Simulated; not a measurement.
# Sc2Cu2, a composed functional: a self-consistent calculation at fixed positions

Program: an electronic-structure code (development build), plane waves with its own PAW datasets. The cell is strained, with displaced atoms. It was generated, and needn't be a real material.

## Input

Lengths are in Å, energies in eV and positions fractional. Keys for the starting density, mixing and convergence are left out.

```yaml
crystal:
  lattice:
    - [3.27255, 0.02615, -3.240153]
    - [0.018656, 3.209633, -0.007494]
    - [3.254377, 0.011161, 3.221981]
  atoms:
    - { symbol: Sc, position: [0.944694, 0.393929, 0.555457] }
    - { symbol: Sc, position: [0.508238, 0.476223, 0.943682] }
    - { symbol: Cu, position: [0.952518, 0.023023, 0.0072] }
    - { symbol: Cu, position: [0.480545, 0.001047, 0.545811] }
kpoints:
  mp_grid: { grid: [2, 3, 2], shift: [0, 0, 0] }
magnetization:
  spin_polarized: false
scf:
  occupations: { method: fermi_dirac }
hamiltonian:
  pseudopotentials: { kind: paw }
  xc:
    exchange: hjs_pbesol
    correlation: pbesol
    exx: { coeff: 0.243, omega: 0.295 }
basis:
  ecutwfc: 420
```

## Result

The hybrid ran on the mesh above. Its free energy and density were then corrected to a 4×6×4 mesh, by adding the change that a PBEsol run showed between the two meshes.

- Free energy: -17432.3861 eV per cell, -4358.0965 eV per atom (its zero depends on the PAW datasets)
- Valence electrons: 60
- k-points at the start of the run: 8
- Spin: not polarised

Electrons near each atom are the smooth valence density's integral over a sphere (radii in Å: Sc 1.40, Cu 1.40). The spheres may overlap, only waves up to 11 Å⁻¹ are summed, and the values aren't ionic charges.

| Atom | Electrons |
|---|---|
| Sc 1 | 9.66 |
| Sc 2 | 9.72 |
| Cu 3 | 18.71 |
| Cu 4 | 18.78 |

Long-wave Fourier components of the smooth valence density, as its integral over the cell times exp(-iG·r), in electrons:

| h k l | d, Å | Re | Im |
|---|---|---|---|
| 1 0 0 | 4.605 | -1.12 | 6.22 |
| 0 0 1 | 4.579 | 0.66 | 9.82 |
| 1 0 1 | 3.263 | 16.6 | -0.70 |
| 1 0 -1 | 3.231 | 16.9 | 9.51 |
| 0 1 0 | 3.209 | 18.2 | -7.42 |
| 1 1 0 | 2.647 | 2.53 | -3.65 |
| 0 1 1 | 2.634 | 0.77 | 0.53 |
| 0 1 -1 | 2.622 | -2.01 | 0.58 |
| 1 -1 0 | 2.619 | -1.05 | 4.78 |
| 2 0 0 | 2.302 | 31.0 | 12.7 |
| 1 1 1 | 2.301 | 33.0 | 4.24 |
| 0 0 2 | 2.290 | 30.2 | -7.92 |
| 1 1 -1 | 2.282 | 29.4 | 10.8 |
| 1 -1 1 | 2.275 | 32.2 | 0.67 |

This state isn't known to be the ground state.
